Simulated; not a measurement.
# Fe2B2Tm, PBE: a self-consistent calculation at fixed positions

Program: an electronic-structure code (development build), plane waves with its own PAW datasets. The cell is strained, with displaced atoms. It was generated, and needn't be a real material.

## Input

Lengths are in Å, energies in eV and positions fractional. Keys for the starting density, mixing and convergence are left out.

```yaml
crystal:
  lattice:
    - [-0.002932, 3.479684, -0.01082]
    - [3.562066, -0.002932, -0.002959]
    - [1.783507, 1.752787, -4.674612]
  atoms:
    - { symbol: Fe, position: [0.684953, 0.240694, 0.555664], spin: 4.0 }
    - { symbol: Fe, position: [0.224761, 0.779437, 0.491507], spin: 4.0 }
    - { symbol: B, position: [0.319545, 0.294153, 0.285145] }
    - { symbol: B, position: [0.591093, 0.574366, 0.778472] }
    - { symbol: Tm, position: [0.993997, 0.041522, 0.000257], spin: 2.0 }
kpoints:
  mp_grid: { grid: [6, 5, 4], shift: [0.5, 0.5, 0.5] }
magnetization:
  spin_polarized: true
scf:
  occupations: { method: fermi_dirac }
hamiltonian:
  pseudopotentials: { kind: paw }
  xc: pbe
basis:
  ecutwfc: 420
```

## Result

- Free energy: -22184.9060 eV per cell, -4436.9812 eV per atom (its zero depends on the PAW datasets)
- Energy extrapolated to zero smearing: -22184.7624 eV per cell
- Valence electrons: 61
- k-points at the start of the run: 60
- Spin: collinear
- Total spin moment of the cell: about 3.8 μB

Electrons near each atom are the smooth valence density's integral over a sphere (radii in Å: Fe 1.40, B 1.15, Tm 1.40). The spheres may overlap, only waves up to 11 Å⁻¹ are summed, and the values aren't ionic charges. The spin moments are the program's own, from other spheres that don't overlap.

| Atom | Electrons | Spin moment, μB |
|---|---|---|
| Fe 1 | 16.44 | 1.17 |
| Fe 2 | 16.49 | 1.07 |
| B 3 | 3.18 | -0.05 |
| B 4 | 3.00 | -0.06 |
| Tm 5 | 21.11 | 1.50 |

Long-wave Fourier components of the smooth valence density, as its integral over the cell times exp(-iG·r), in electrons:

| h k l | d, Å | Re | Im |
|---|---|---|---|
| 0 0 1 | 4.668 | -7.64 | 3.99 |
| 0 1 1 | 3.330 | 15.6 | -5.32 |
| 0 1 0 | 3.326 | 17.2 | -5.37 |
| 1 0 1 | 3.267 | 12.3 | 0.14 |
| 1 0 0 | 3.254 | 11.6 | -0.82 |
| 1 -1 0 | 2.491 | -3.80 | -3.16 |
| 1 1 1 | 2.487 | -4.95 | -3.54 |
| 0 1 2 | 2.345 | 8.97 | -1.49 |
| 0 1 -1 | 2.341 | 7.77 | -3.07 |
| 0 0 2 | 2.334 | 28.4 | -4.51 |
| 1 0 2 | 2.327 | 19.6 | 0.24 |
| 1 0 -1 | 2.312 | 19.8 | 3.69 |
| 1 -1 1 | 2.201 | 29.5 | 7.29 |
| 1 1 2 | 2.200 | 30.4 | -4.19 |

This state isn't known to be the ground state. An open f shell has many self-consistent states, and a run often ends in a higher one.
